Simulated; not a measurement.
# Hg2Yb, HSE06: a self-consistent calculation at fixed positions

Program: an electronic-structure code (development build), plane waves with its own PAW datasets. The cell is strained, with displaced atoms. It was generated, and needn't be a real material.

## Input

Lengths are in Å, energies in eV and positions fractional. Keys for the starting density, mixing and convergence are left out.

```yaml
crystal:
  lattice:
    - [2.462556, 4.192208, -0.134893]
    - [-2.496012, 4.211524, -0.115265]
    - [-0.014168, -0.104251, 3.61277]
  atoms:
    - { symbol: Hg, position: [0.365831, 0.312086, 0.444844] }
    - { symbol: Hg, position: [0.689155, 0.675734, 0.629507] }
    - { symbol: Yb, position: [0.970804, 0.053115, 0.090626], spin: 1.0 }
kpoints:
  mp_grid: { grid: [3, 3, 3], shift: [0, 0, 0] }
magnetization:
  spin_polarized: true
scf:
  occupations: { method: fermi_dirac, width: 0.0474 }
hamiltonian:
  pseudopotentials: { kind: paw }
  xc: hse06
basis:
  ecutwfc: 420
```

## Result

The hybrid ran on the mesh above. Its free energy and density were then corrected to a 4×4×5 mesh, by adding the change that a PBE run showed between the two meshes.

- Free energy: -41428.2760 eV per cell, -13809.4253 eV per atom (its zero depends on the PAW datasets)
- Valence electrons: 64
- k-points at the start of the run: 14
- Spin: collinear
- Total spin moment of the cell: about 0.2 μB

Electrons near each atom are the smooth valence density's integral over a sphere (radii in Å: Hg 1.40, Yb 1.40). The spheres may overlap, only waves up to 11 Å⁻¹ are summed, and the values aren't ionic charges. The spin moments are the program's own, from other spheres that don't overlap.

| Atom | Electrons | Spin moment, μB |
|---|---|---|
| Hg 1 | 18.68 | 0.02 |
| Hg 2 | 18.65 | 0.02 |
| Yb 3 | 22.10 | 0.03 |

Long-wave Fourier components of the smooth valence density, as the integral over the cell of the density times exp(-iG·r), in electrons:

| h k l | d, Å | Re | Im |
|---|---|---|---|
| 0 1 0 | 4.285 | 5.33 | -6.90 |
| 1 0 0 | 4.254 | 2.83 | 6.40 |
| 1 1 0 | 4.196 | 2.00 | -0.58 |
| 0 0 1 | 3.608 | -7.95 | -4.29 |
| 1 1 -1 | 2.819 | 14.7 | 6.50 |
| 1 0 -1 | 2.803 | 32.9 | 12.1 |
| 0 1 -1 | 2.791 | 34.5 | 9.06 |
| 0 1 1 | 2.729 | 6.23 | -11.6 |
| 1 0 1 | 2.703 | 13.8 | -5.64 |
| 1 1 1 | 2.660 | 30.7 | -17.5 |
| 1 -1 0 | 2.479 | 32.7 | 2.90 |
| 1 2 0 | 2.445 | 32.7 | -8.62 |
| 2 1 0 | 2.428 | 33.5 | -5.61 |
| 0 2 0 | 2.142 | -1.06 | -8.89 |

This state isn't known to be the ground state. The atoms' spin moments are those before the correction to the finer mesh.
